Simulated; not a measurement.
# O4Br2Cd2Bi2, Hartree-Fock: a self-consistent calculation at fixed positions

Program: an electronic-structure code (development build), plane waves with its own PAW datasets. The cell is a known structure type with other elements put in, then strained and with its atoms displaced. It was generated, and needn't be a real material.

## Input

Lengths are in Å, energies in eV and positions fractional. Keys for the starting density, mixing and convergence are left out.

```yaml
crystal:
  lattice:
    - [7.676634, 0.093953, 0.015222]
    - [0.051258, 4.084087, -0.068252]
    - [-1.213328, -0.112882, 5.909211]
  atoms:
    - { symbol: O, position: [0.863828, 0.232177, 0.505908] }
    - { symbol: O, position: [0.136436, 0.773915, 0.491074] }
    - { symbol: O, position: [0.397088, 0.263779, 0.570599] }
    - { symbol: O, position: [0.584741, 0.770371, 0.438781] }
    - { symbol: Br, position: [0.82397, 0.764872, 0.036724] }
    - { symbol: Br, position: [0.174857, 0.280334, 0.967149] }
    - { symbol: Cd, position: [0.911622, 0.765469, 0.682071] }
    - { symbol: Cd, position: [0.110884, 0.248433, 0.342561] }
    - { symbol: Bi, position: [0.595787, 0.256959, 0.306334] }
    - { symbol: Bi, position: [0.393793, 0.766532, 0.715759] }
kpoints:
  mp_grid: { grid: [2, 3, 2], shift: [0, 0, 0] }
magnetization:
  spin_polarized: false
scf:
  occupations: { method: fermi_dirac, width: 0.0205 }
hamiltonian:
  pseudopotentials: { kind: paw }
  xc: hf
basis:
  ecutwfc: 420
```

## Result

The hybrid ran on the mesh above. Its free energy and density were then corrected to a 3×5×3 mesh, by adding the change that a PBE run showed between the two meshes.

- Free energy: -48639.4925 eV per cell, -4863.9492 eV per atom (its zero depends on the PAW datasets)
- Valence electrons: 108
- k-points at the start of the run: 8
- Spin: not polarised

Electrons near each atom are the smooth valence density's integral over a sphere (radii in Å: O 0.95, Br 1.40, Cd 1.40, Bi 1.40). The spheres may overlap, only waves up to 11 Å⁻¹ are summed, and the values aren't ionic charges.

| Atom | Electrons |
|---|---|
| O 1 | 5.78 |
| O 2 | 5.81 |
| O 3 | 5.82 |
| O 4 | 5.81 |
| Br 5 | 6.32 |
| Br 6 | 6.32 |
| Cd 7 | 18.70 |
| Cd 8 | 18.74 |
| Bi 9 | 12.58 |
| Bi 10 | 12.56 |

Long-wave Fourier components of the smooth valence density, as its integral over the cell times exp(-iG·r), in electrons:

| h k l | d, Å | Re | Im |
|---|---|---|---|
| 1 0 0 | 7.522 | 12.3 | -3.30 |
| 0 0 1 | 5.909 | -34.7 | 1.82 |
| 1 0 -1 | 5.173 | -2.06 | -0.13 |
| 1 0 1 | 4.254 | -3.53 | 3.88 |
| 0 1 0 | 4.082 | 3.49 | -0.12 |
| 2 0 0 | 3.761 | 12.8 | -0.51 |
| 1 1 0 | 3.614 | -9.99 | 2.51 |
| 1 -1 0 | 3.561 | 12.7 | 0.06 |
| 2 0 -1 | 3.504 | 31.5 | 0.67 |
| 0 1 -1 | 3.412 | 33.6 | 1.35 |
| 0 1 1 | 3.307 | -37.9 | 4.81 |
| 1 1 -1 | 3.271 | 5.59 | -0.56 |
| 1 -1 -1 | 3.142 | -7.53 | 0.74 |
| 1 -1 1 | 2.966 | 9.52 | -0.90 |

This state isn't known to be the ground state.
